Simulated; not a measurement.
# Te2Ti2, r2SCAN: a self-consistent calculation at fixed positions

Program: an electronic-structure code (development build), plane waves with its own PAW datasets. The cell is a known structure type with other elements put in, at an estimated volume. It was generated, and needn't be a real material.

## Input

Lengths are in Å, energies in eV and positions fractional. Keys for the starting density, mixing and convergence are left out.

```yaml
crystal:
  lattice:
    - [2.02123564, 3.50088172, 0.0]
    - [-2.02123564, 3.50088172, 0.0]
    - [0.0, 0.0, 5.73443425]
  atoms:
    - { symbol: Te, position: [0.3333, 0.3334, 0.25] }
    - { symbol: Te, position: [0.6666, 0.6667, 0.75] }
    - { symbol: Ti, position: [0.0, 0.0, 0.0], spin: 1.0 }
    - { symbol: Ti, position: [0.0, 0.0, 0.5], spin: 1.0 }
kpoints:
  mp_grid: { grid: [5, 5, 3], shift: [0.0, 0.0, 0.0] }
magnetization:
  spin_polarized: true
scf:
  occupations: { method: fermi_dirac }
hamiltonian:
  pseudopotentials: { kind: paw }
  xc: r2scan
basis:
  ecutwfc: 500
```

## Result

- Free energy: -19000.8019 eV per cell, -4750.2005 eV per atom (its zero depends on the PAW datasets)
- Energy extrapolated to zero smearing: -19000.7383 eV per cell
- Valence electrons: 56
- k-points at the start of the run: 18
- Spin: collinear
- Total spin moment of the cell: about 2.0 μB

Electrons near each atom are the smooth valence density's integral over a sphere (radii in Å: Te 1.40, Ti 1.40). The spheres may overlap, only waves up to 11 Å⁻¹ are summed, and the values aren't ionic charges. The spin moments are the program's own, from other spheres that don't overlap.

| Atom | Electrons | Spin moment, μB |
|---|---|---|
| Te 1 | 14.43 | -0.02 |
| Te 2 | 14.43 | -0.02 |
| Ti 3 | 11.09 | 0.80 |
| Ti 4 | 11.09 | 0.80 |

Long-wave Fourier components of the smooth valence density, as its integral over the cell times exp(-iG·r), in electrons:

| h k l | d, Å | Re | Im |
|---|---|---|---|
| 0 1 0 | 3.501 | 5.80 | 0.00 |
| 1 0 0 | 3.501 | 5.80 | 0.00 |
| 1 1 0 | 3.501 | 5.81 | 0.00 |
| 0 1 1 | 2.988 | -16.2 | 0.01 |
| 0 1 -1 | 2.988 | 16.2 | -0.01 |
| 1 0 1 | 2.988 | -16.2 | -0.01 |
| 1 0 -1 | 2.988 | 16.2 | 0.01 |
| 1 1 1 | 2.988 | 16.2 | 0.00 |
| 1 1 -1 | 2.988 | -16.2 | 0.00 |
| 0 0 2 | 2.867 | -4.16 | 0.00 |
| 0 1 2 | 2.218 | 17.7 | 0.00 |
| 0 1 -2 | 2.218 | 17.7 | 0.00 |
| 1 0 2 | 2.218 | 17.7 | 0.00 |
| 1 0 -2 | 2.218 | 17.7 | 0.00 |

This state isn't known to be the ground state.
